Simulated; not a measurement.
# SnF2N2H4, a composed functional: a self-consistent calculation at fixed positions

Program: an electronic-structure code (development build), plane waves with its own PAW datasets. The cell is a slab in vacuum. It was generated, and needn't be a real material.

## Input

Lengths are in Å, energies in eV and positions fractional. Keys for the starting density, mixing and convergence are left out.

```yaml
crystal:
  lattice:
    - [5.798623, 0.0, 0.0]
    - [1.379128, -4.603173, 0.0]
    - [0.0, 0.0, 13.105381]
  atoms:
    - { symbol: Sn, position: [0.948499, 0.015538, 0.074075] }
    - { symbol: F, position: [0.712308, 0.76187, 0.049472] }
    - { symbol: F, position: [0.146063, 0.270334, 0.10029] }
    - { symbol: "N", position: [0.043625, 0.810004, 0.205117] }
    - { symbol: "N", position: [0.661317, 0.273522, 0.16157] }
    - { symbol: H, position: [0.060962, 0.617434, 0.209608] }
    - { symbol: H, position: [0.659026, 0.469045, 0.16023] }
    - { symbol: H, position: [0.391971, 0.779537, 0.009169] }
    - { symbol: H, position: [0.488581, 0.255364, 0.137954] }
kpoints:
  mp_grid: { grid: [3, 4, 1], shift: [0.0, 0.0, 0.0] }
magnetization:
  spin_polarized: false
scf:
  occupations: { method: fermi_dirac }
  lower_state_search: "off"
hamiltonian:
  pseudopotentials: { kind: paw }
  xc: { exchange: { slater: 0.73, pbe: 0.27 }, correlation: vwn5 }
basis:
  ecutwfc: 420
```

## Result

- Free energy: -8348.5052 eV per cell, -927.6117 eV per atom (its zero depends on the PAW datasets)
- Energy extrapolated to zero smearing: -8348.4140 eV per cell
- Valence electrons: 42
- k-points at the start of the run: 7
- Spin: not polarised

Electrons near each atom are the smooth valence density's integral over a sphere (radii in Å: Sn 1.40, F 0.96, N 1.02, H 0.66). The spheres may overlap, only waves up to 11 Å⁻¹ are summed, and the values aren't ionic charges.

| Atom | Electrons |
|---|---|
| Sn 1 | 12.61 |
| F 2 | 6.61 |
| F 3 | 6.70 |
| N 4 | 4.92 |
| N 5 | 5.19 |
| H 6 | 1.19 |
| H 7 | 1.12 |
| H 8 | 0.40 |
| H 9 | 0.84 |

Long-wave Fourier components of the smooth valence density, as its integral over the cell times exp(-iG·r), in electrons:

| h k l | d, Å | Re | Im |
|---|---|---|---|
| 0 0 1 | 13.105 | 30.4 | -23.7 |
| 0 0 2 | 6.553 | 8.23 | -28.7 |
| 1 0 0 | 5.555 | 14.0 | 7.19 |
| 1 0 1 | 5.114 | 12.6 | -2.03 |
| 1 0 -1 | 5.114 | 7.10 | 14.7 |
| 0 1 0 | 4.603 | 10.0 | -0.94 |
| 0 0 3 | 4.369 | -4.84 | -18.9 |
| 0 1 1 | 4.343 | 6.34 | -5.01 |
| 0 1 -1 | 4.343 | 10.8 | 3.48 |
| 1 0 2 | 4.237 | 6.74 | -5.66 |
| 1 0 -2 | 4.237 | -1.88 | 14.1 |
| 1 1 0 | 4.183 | 5.12 | 3.27 |
| 1 1 1 | 3.985 | 5.52 | -5.07 |
| 1 1 -1 | 3.985 | -2.46 | 5.12 |

This state isn't known to be the ground state.
